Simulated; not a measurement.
# Pt4Sn4Ca4, a composed functional: a self-consistent calculation at fixed positions

Program: an electronic-structure code (development build), plane waves with its own PAW datasets. The cell is a known structure type with other elements put in, at an estimated volume. It was generated, and needn't be a real material.

## Input

Lengths are in Å, energies in eV and positions fractional. Keys for the starting density, mixing and convergence are left out.

```yaml
crystal:
  lattice:
    - [7.207296, 0.0, 0.0]
    - [0.0, 4.328338, 0.0]
    - [0.0, 0.0, 8.27255]
  atoms:
    - { symbol: Pt, position: [0.2702, 0.25, 0.3759] }
    - { symbol: Pt, position: [0.2298, 0.75, 0.8759] }
    - { symbol: Pt, position: [0.7702, 0.25, 0.1241] }
    - { symbol: Pt, position: [0.7298, 0.75, 0.6241] }
    - { symbol: Sn, position: [0.1484, 0.25, 0.065] }
    - { symbol: Sn, position: [0.3516, 0.75, 0.565] }
    - { symbol: Sn, position: [0.6484, 0.25, 0.435] }
    - { symbol: Sn, position: [0.8516, 0.75, 0.935] }
    - { symbol: Ca, position: [0.0291, 0.25, 0.6787] }
    - { symbol: Ca, position: [0.4709, 0.75, 0.1787] }
    - { symbol: Ca, position: [0.5291, 0.25, 0.8213] }
    - { symbol: Ca, position: [0.9709, 0.75, 0.3213] }
kpoints:
  mp_grid: { grid: [3, 4, 2], shift: [0.5, 0.0, 0.0] }
magnetization:
  spin_polarized: false
scf:
  occupations: { method: fermi_dirac }
  lower_state_search: "off"
hamiltonian:
  pseudopotentials: { kind: paw }
  xc:
    exchange: { pbe: { weight: 1.0, kappa: 1.065, mu: 0.1111 } }
    correlation: { pbe: { weight: 1.0, beta: 0.0889 } }
basis:
  ecutwfc: 420
```

## Result

- Free energy: -80186.1493 eV per cell, -6682.1791 eV per atom (its zero depends on the PAW datasets)
- Energy extrapolated to zero smearing: -80186.0662 eV per cell
- Valence electrons: 168
- k-points at the start of the run: 12
- Spin: not polarised

Electrons near each atom are the smooth valence density's integral over a sphere (radii in Å: Pt 1.40, Sn 1.40, Ca 1.40). The spheres may overlap, only waves up to 11 Å⁻¹ are summed, and the values aren't ionic charges.

| Atom | Electrons |
|---|---|
| Pt 1 | 17.05 |
| Pt 2 | 17.05 |
| Pt 3 | 17.05 |
| Pt 4 | 17.05 |
| Sn 5 | 12.38 |
| Sn 6 | 12.38 |
| Sn 7 | 12.38 |
| Sn 8 | 12.38 |
| Ca 9 | 8.52 |
| Ca 10 | 8.52 |
| Ca 11 | 8.52 |
| Ca 12 | 8.52 |

Long-wave Fourier components of the smooth valence density, as its integral over the cell times exp(-iG·r), in electrons:

| h k l | d, Å | Re | Im |
|---|---|---|---|
| 1 0 1 | 5.434 | 17.1 | 0.00 |
| 1 0 -1 | 5.434 | 17.1 | 0.00 |
| 0 0 2 | 4.136 | 10.8 | 0.00 |
| 0 1 1 | 3.835 | -28.2 | 0.00 |
| 0 1 -1 | 3.835 | 28.2 | 0.00 |
| 2 0 0 | 3.604 | -35.8 | 0.00 |
| 1 0 2 | 3.587 | 24.4 | 0.00 |
| 1 0 -2 | 3.587 | -24.4 | 0.00 |
| 1 1 1 | 3.386 | 9.47 | 0.00 |
| 1 1 -1 | 3.386 | 9.47 | 0.00 |
| 1 -1 1 | 3.386 | -9.47 | 0.00 |
| 1 -1 -1 | 3.386 | -9.47 | 0.00 |
| 2 0 1 | 3.304 | 2.79 | 0.00 |
| 2 0 -1 | 3.304 | -2.79 | 0.00 |

This state isn't known to be the ground state.
